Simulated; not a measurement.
# Sb2Mg2Ba, PBE: a self-consistent calculation at fixed positions

Program: an electronic-structure code (development build), plane waves with its own PAW datasets. The cell is a known structure type with other elements put in, then strained and with its atoms displaced. It was generated, and needn't be a real material.

## Input

Lengths are in Å, energies in eV and positions fractional. Keys for the starting density, mixing and convergence are left out.

```yaml
crystal:
  lattice:
    - [2.362977, 4.286336, -0.094746]
    - [-2.400363, 4.307921, -0.053105]
    - [-0.07043, -0.144377, 7.890789]
  atoms:
    - { symbol: Sb, position: [0.310782, 0.345814, 0.299225], spin: 0.2 }
    - { symbol: Sb, position: [0.692859, 0.669103, 0.730709], spin: 0.2 }
    - { symbol: Mg, position: [0.418432, 0.291715, 0.650102], spin: 0.2 }
    - { symbol: Mg, position: [0.641223, 0.609932, 0.371576], spin: 0.2 }
    - { symbol: Ba, position: [0.988488, 0.987984, 0.997836], spin: 0.2 }
kpoints:
  mp_grid: { grid: [4, 4, 3], shift: [0.5, 0.5, 0.5] }
magnetization:
  spin_polarized: true
scf:
  occupations: { method: fermi_dirac, width: 0.0993 }
hamiltonian:
  pseudopotentials: { kind: paw }
  xc: pbe
basis:
  ecutwfc: 420
total_charge: -1.0
```

## Result

- Free energy: -22761.4866 eV per cell, -4552.2973 eV per atom (its zero depends on the PAW datasets)
- Energy extrapolated to zero smearing: -22761.4535 eV per cell
- Valence electrons: 61
- k-points at the start of the run: 24
- Spin: collinear, with every site's spin moment under 0.01 μB

Electrons near each atom are the smooth valence density's integral over a sphere (radii in Å: Sb 1.40, Mg 1.40, Ba 1.40). The spheres may overlap, only waves up to 11 Å⁻¹ are summed, and the values aren't ionic charges.

| Atom | Electrons |
|---|---|
| Sb 1 | 13.33 |
| Sb 2 | 13.33 |
| Mg 3 | 9.01 |
| Mg 4 | 9.01 |
| Ba 5 | 7.44 |

Long-wave Fourier components of the smooth valence density, as its integral over the cell times exp(-iG·r), in electrons:

| h k l | d, Å | Re | Im |
|---|---|---|---|
| 0 0 1 | 7.886 | -9.47 | 1.49 |
| 1 1 0 | 4.295 | -10.2 | 1.40 |
| 0 1 0 | 4.182 | -14.7 | -1.66 |
| 1 0 0 | 4.149 | -14.8 | 2.75 |
| 0 0 2 | 3.943 | -17.1 | 4.23 |
| 1 1 -1 | 3.829 | 3.81 | 2.64 |
| 1 0 -1 | 3.722 | 25.3 | 2.01 |
| 1 1 1 | 3.717 | 13.0 | -2.70 |
| 0 1 -1 | 3.697 | 20.1 | -0.50 |
| 0 1 1 | 3.692 | 4.66 | 6.16 |
| 1 0 1 | 3.623 | 2.01 | -1.59 |
| 1 1 -2 | 2.958 | 5.75 | -1.03 |
| 1 0 -2 | 2.906 | 12.9 | -0.61 |
| 0 1 -2 | 2.871 | 16.7 | 6.00 |

This state isn't known to be the ground state.
